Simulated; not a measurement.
# Lu2Cl2O2, PBE: a self-consistent calculation at fixed positions

Program: an electronic-structure code (development build), plane waves with its own PAW datasets. The cell is a known structure type with other elements put in, at an estimated volume. It was generated, and needn't be a real material.

## Input

Lengths are in Å, energies in eV and positions fractional. Keys for the starting density, mixing and convergence are left out.

```yaml
crystal:
  lattice:
    - [3.627312, 0.0, 0.0]
    - [0.0, 3.627312, 0.0]
    - [0.0, 0.0, 8.049346]
  atoms:
    - { symbol: Lu, position: [0.75, 0.75, 0.36724] }
    - { symbol: Lu, position: [0.25, 0.25, 0.63276] }
    - { symbol: Cl, position: [0.25, 0.25, 0.1718] }
    - { symbol: Cl, position: [0.75, 0.75, 0.8282] }
    - { symbol: O, position: [0.75, 0.25, 0.5] }
    - { symbol: O, position: [0.25, 0.75, 0.5] }
kpoints:
  mp_grid: { grid: [5, 5, 3], shift: [0.5, 0.5, 0.0] }
magnetization:
  spin_polarized: false
scf:
  occupations: { method: fermi_dirac }
  lower_state_search: "off"
hamiltonian:
  pseudopotentials: { kind: paw }
  xc: pbe
basis:
  ecutwfc: 420
```

## Result

- Free energy: -32771.1061 eV per cell, -5461.8510 eV per atom (its zero depends on the PAW datasets)
- Energy extrapolated to zero smearing: -32771.1061 eV per cell
- Valence electrons: 76
- k-points at the start of the run: 12
- Spin: not polarised

Electrons near each atom are the smooth valence density's integral over a sphere (radii in Å: Lu 1.40, Cl 1.28, O 0.95). The spheres may overlap, only waves up to 11 Å⁻¹ are summed, and the values aren't ionic charges.

| Atom | Electrons |
|---|---|
| Lu 1 | 23.29 |
| Lu 2 | 23.29 |
| Cl 3 | 6.23 |
| Cl 4 | 6.23 |
| O 5 | 5.91 |
| O 6 | 5.91 |

Long-wave Fourier components of the smooth valence density, as the integral over the cell of the density times exp(-iG·r), in electrons:

| h k l | d, Å | Re | Im |
|---|---|---|---|
| 0 0 1 | 8.049 | -36.9 | 0.00 |
| 0 0 2 | 4.025 | 1.40 | 0.00 |
| 0 1 1 | 3.307 | 19.7 | 0.00 |
| 0 1 -1 | 3.307 | -19.7 | 0.00 |
| 1 0 1 | 3.307 | 19.7 | 0.00 |
| 1 0 -1 | 3.307 | -19.7 | 0.00 |
| 0 1 2 | 2.695 | -37.1 | 0.00 |
| 0 1 -2 | 2.695 | 37.1 | 0.00 |
| 1 0 2 | 2.695 | -37.1 | 0.00 |
| 1 0 -2 | 2.695 | 37.1 | 0.00 |
| 0 0 3 | 2.683 | 11.7 | 0.00 |
| 1 1 0 | 2.565 | -28.3 | 0.00 |
| 1 -1 0 | 2.565 | 28.3 | 0.00 |
| 1 1 1 | 2.444 | 10.1 | 0.00 |

This state isn't known to be the ground state.
